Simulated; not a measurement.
# Ho2O4Co, r2SCAN +U: a self-consistent calculation at fixed positions

Program: an electronic-structure code (development build), plane waves with its own PAW datasets. The cell is a known structure type with other elements put in, at an estimated volume. It was generated, and needn't be a real material.

## Input

Lengths are in Å, energies in eV and positions fractional. Keys for the starting density, mixing and convergence are left out.

```yaml
crystal:
  lattice:
    - [0.0, 3.62436175, 0.0]
    - [3.62436175, 0.0, 0.0]
    - [1.81218088, 1.81218088, -5.78453831]
  atoms:
    - { symbol: Ho, position: [0.356, 0.356, 0.288] }
    - { symbol: Ho, position: [0.644, 0.644, 0.712] }
    - { symbol: O, position: [0.5, 0.0, 0.0] }
    - { symbol: O, position: [0.0, 0.5, 0.0] }
    - { symbol: Co, position: [0.0, 0.0, 0.0] }
    - { symbol: O, position: [0.166, 0.166, 0.668] }
    - { symbol: O, position: [0.834, 0.834, 0.332] }
kpoints:
  mp_grid: { grid: [5, 5, 3], shift: [0.0, 0.0, 0.0] }
magnetization:
  spin_polarized: true
scf:
  occupations: { method: fermi_dirac, width: 0.0138 }
hamiltonian:
  pseudopotentials: { kind: paw }
  xc: r2scan
  hubbard:
    projectors: all-electron-ortho-atomic
    sites:
      - { species: Co, l: d, u_eff: 3.94 }
      - { species: Ho, l: f, u_eff: 5.66 }
basis:
  ecutwfc: 500
```

## Result

- Free energy: -30076.2992 eV per cell, -4296.6142 eV per atom (its zero depends on the PAW datasets)
- Energy extrapolated to zero smearing: -30076.2988 eV per cell
- Valence electrons: 83
- k-points at the start of the run: 38 (the crystal's symmetry wasn't imposed)
- Spin: collinear
- Total spin moment of the cell: about 8.9 μB

Electrons near each atom are the smooth valence density's integral over a sphere (radii in Å: Ho 1.40, O 0.95, Co 1.39). The spheres may overlap, only waves up to 11 Å⁻¹ are summed, and the values aren't ionic charges. The spin moments are the program's own, from other spheres that don't overlap.

| Atom | Electrons | Spin moment, μB |
|---|---|---|
| Ho 1 | 18.83 | 3.96 |
| Ho 2 | 18.83 | 3.96 |
| O 3 | 5.91 | -0.04 |
| O 4 | 5.91 | -0.04 |
| Co 5 | 18.88 | 0.84 |
| O 6 | 5.76 | 0.01 |
| O 7 | 5.76 | 0.01 |

Long-wave Fourier components of the smooth valence density, as its integral over the cell times exp(-iG·r), in electrons:

| h k l | d, Å | Re | Im |
|---|---|---|---|
| 0 0 1 | 5.785 | 12.7 | 0.00 |
| 0 1 1 | 3.459 | 0.23 | 0.00 |
| 1 0 1 | 3.459 | 0.23 | 0.00 |
| 0 1 0 | 3.459 | 0.23 | 0.00 |
| 1 0 0 | 3.459 | 0.23 | 0.00 |
| 0 0 2 | 2.892 | -6.48 | 0.00 |
| 0 1 2 | 2.641 | 25.6 | 0.00 |
| 1 0 2 | 2.641 | 25.6 | 0.00 |
| 0 1 -1 | 2.641 | 25.6 | 0.00 |
| 1 0 -1 | 2.641 | 25.6 | 0.00 |
| 1 1 1 | 2.563 | 35.4 | 0.00 |
| 1 -1 0 | 2.563 | 35.4 | 0.00 |
| 1 1 2 | 2.343 | -5.50 | 0.00 |
| 1 -1 1 | 2.343 | -5.49 | 0.00 |

This state isn't known to be the ground state. An open f shell has many self-consistent states, and a run often ends in a higher one.
